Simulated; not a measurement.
# MoBa2ZnSb6, r2SCAN: a self-consistent calculation at fixed positions

Program: an electronic-structure code (development build), plane waves with its own PAW datasets. The cell is a known structure type with other elements put in, at an estimated volume. It was generated, and needn't be a real material.

## Input

Lengths are in Å, energies in eV and positions fractional. Keys for the starting density, mixing and convergence are left out.

```yaml
crystal:
  lattice:
    - [0.0, 4.958669, 4.958669]
    - [4.958669, 0.0, 4.958669]
    - [4.958669, 4.958669, 0.0]
  atoms:
    - { symbol: Mo, position: [0.0, 0.0, 0.0] }
    - { symbol: Ba, position: [0.25, 0.25, 0.25] }
    - { symbol: Ba, position: [0.75, 0.75, 0.75] }
    - { symbol: Zn, position: [0.5, 0.5, 0.5] }
    - { symbol: Sb, position: [0.776, 0.224, 0.224] }
    - { symbol: Sb, position: [0.224, 0.776, 0.224] }
    - { symbol: Sb, position: [0.224, 0.776, 0.776] }
    - { symbol: Sb, position: [0.776, 0.224, 0.776] }
    - { symbol: Sb, position: [0.224, 0.224, 0.776] }
    - { symbol: Sb, position: [0.776, 0.776, 0.224] }
kpoints:
  mp_grid: { grid: [3, 3, 3], shift: [0.0, 0.0, 0.0] }
magnetization:
  spin_polarized: false
scf:
  occupations: { method: fermi_dirac, width: 0.0554 }
  lower_state_search: "off"
hamiltonian:
  pseudopotentials: { kind: paw }
  xc: r2scan
basis:
  ecutwfc: 500
```

## Result

- Free energy: -59206.2914 eV per cell, -5920.6291 eV per atom (its zero depends on the PAW datasets)
- Energy extrapolated to zero smearing: -59206.2156 eV per cell
- Valence electrons: 136
- k-points at the start of the run: 4
- Spin: not polarised

Electrons near each atom are the smooth valence density's integral over a sphere (radii in Å: Mo 1.40, Ba 1.40, Zn 1.40, Sb 1.40). The spheres may overlap, only waves up to 11 Å⁻¹ are summed, and the values aren't ionic charges.

| Atom | Electrons |
|---|---|
| Mo 1 | 15.00 |
| Ba 2 | 7.44 |
| Ba 3 | 7.44 |
| Zn 4 | 11.30 |
| Sb 5 | 13.55 |
| Sb 6 | 13.55 |
| Sb 7 | 13.55 |
| Sb 8 | 13.55 |
| Sb 9 | 13.55 |
| Sb 10 | 13.55 |

Long-wave Fourier components of the smooth valence density, as its integral over the cell times exp(-iG·r), in electrons:

| h k l | d, Å | Re | Im |
|---|---|---|---|
| 0 1 0 | 5.726 | 13.5 | 0.00 |
| 1 0 0 | 5.726 | 13.5 | 0.00 |
| 1 1 1 | 5.726 | 13.5 | 0.00 |
| 0 0 1 | 5.726 | 13.5 | 0.00 |
| 0 1 1 | 4.959 | 34.1 | 0.00 |
| 1 0 1 | 4.959 | 34.1 | 0.00 |
| 1 1 0 | 4.959 | 34.1 | 0.00 |
| 1 2 1 | 3.506 | 9.03 | 0.00 |
| 1 -1 0 | 3.506 | 9.03 | 0.00 |
| 2 1 1 | 3.506 | 9.03 | 0.00 |
| 0 1 -1 | 3.506 | 9.03 | 0.00 |
| 1 0 -1 | 3.506 | 9.03 | 0.00 |
| 1 1 2 | 3.506 | 9.03 | 0.00 |
| 0 2 1 | 2.990 | -2.96 | 0.00 |

This state isn't known to be the ground state.
